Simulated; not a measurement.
# NiCoSb2S2, PBE with spin-orbit coupling: a self-consistent calculation at fixed positions

Program: an electronic-structure code (development build), plane waves with its own PAW datasets. The cell is a crystal's, with a point defect. It was generated, and needn't be a real material.

## Input

Lengths are in Å, energies in eV and positions fractional. Keys for the starting density, mixing and convergence are left out.

```yaml
crystal:
  lattice:
    - [4.86498, 0.013902, -0.004012]
    - [0.016695, 5.792692, -0.077121]
    - [-0.00297, -0.047548, 3.609323]
  atoms:
    - { symbol: Ni, position: [0.291983, 0.972331, 0.965788], spin: 2, spin_axis: [-0.00082, -0.01317, 0.99991] }
    - { symbol: Co, position: [0.70191, 0.460713, 0.520111], spin: 3, spin_axis: [-0.00082, -0.01317, 0.99991] }
    - { symbol: Sb, position: [0.03676, 0.353949, 0.087715] }
    - { symbol: Sb, position: [0.935913, 0.886508, 0.490537] }
    - { symbol: S, position: [0.474262, 0.65984, 0.964973] }
    - { symbol: S, position: [0.539767, 0.155782, 0.512234] }
kpoints:
  mp_grid: { grid: [4, 3, 5], shift: [0.5, 0.0, 0.0] }
magnetization:
  noncollinear: true
  spin_orbit: true
scf:
  occupations: { method: fermi_dirac }
hamiltonian:
  pseudopotentials: { kind: paw_fr }
  xc: pbe
total_charge: 2
basis:
  ecutwfc: 420
```

## Result

- Free energy: -25770.5766 eV per cell, -4295.0961 eV per atom (its zero depends on the PAW datasets)
- Energy extrapolated to zero smearing: -25770.5268 eV per cell
- Valence electrons: 75
- k-points at the start of the run: 60
- Spin: spinor wavefunctions, with every site's spin moment under 0.01 μB

Electrons near each atom are the smooth valence density's integral over a sphere (radii in Å: Ni 1.38, Co 1.39, Sb 1.40, S 1.32). The spheres may overlap, only waves up to 11 Å⁻¹ are summed, and the values aren't ionic charges.

| Atom | Electrons |
|---|---|
| Ni 1 | 18.00 |
| Co 2 | 17.22 |
| Sb 3 | 12.93 |
| Sb 4 | 12.89 |
| S 5 | 5.33 |
| S 6 | 5.56 |

Long-wave Fourier components of the smooth valence density, as its integral over the cell times exp(-iG·r), in electrons:

| h k l | d, Å | Re | Im |
|---|---|---|---|
| 0 1 0 | 5.791 | 3.17 | -2.63 |
| 1 0 0 | 4.865 | 5.32 | 1.15 |
| 1 1 0 | 3.736 | 3.64 | -23.2 |
| 1 -1 0 | 3.715 | -1.22 | -20.1 |
| 0 0 1 | 3.608 | -0.78 | -0.02 |
| 0 1 -1 | 3.100 | 15.0 | -5.76 |
| 0 1 1 | 3.027 | 7.44 | 1.39 |
| 1 0 -1 | 2.900 | -1.04 | -23.6 |
| 1 0 1 | 2.896 | 0.02 | -37.0 |
| 0 2 0 | 2.896 | 20.5 | 22.8 |
| 1 1 -1 | 2.619 | -15.7 | -20.6 |
| 1 -1 1 | 2.609 | -6.49 | 12.0 |
| 1 1 1 | 2.572 | -11.7 | -12.9 |
| 1 -1 -1 | 2.568 | -20.7 | 11.3 |

This state isn't known to be the ground state.
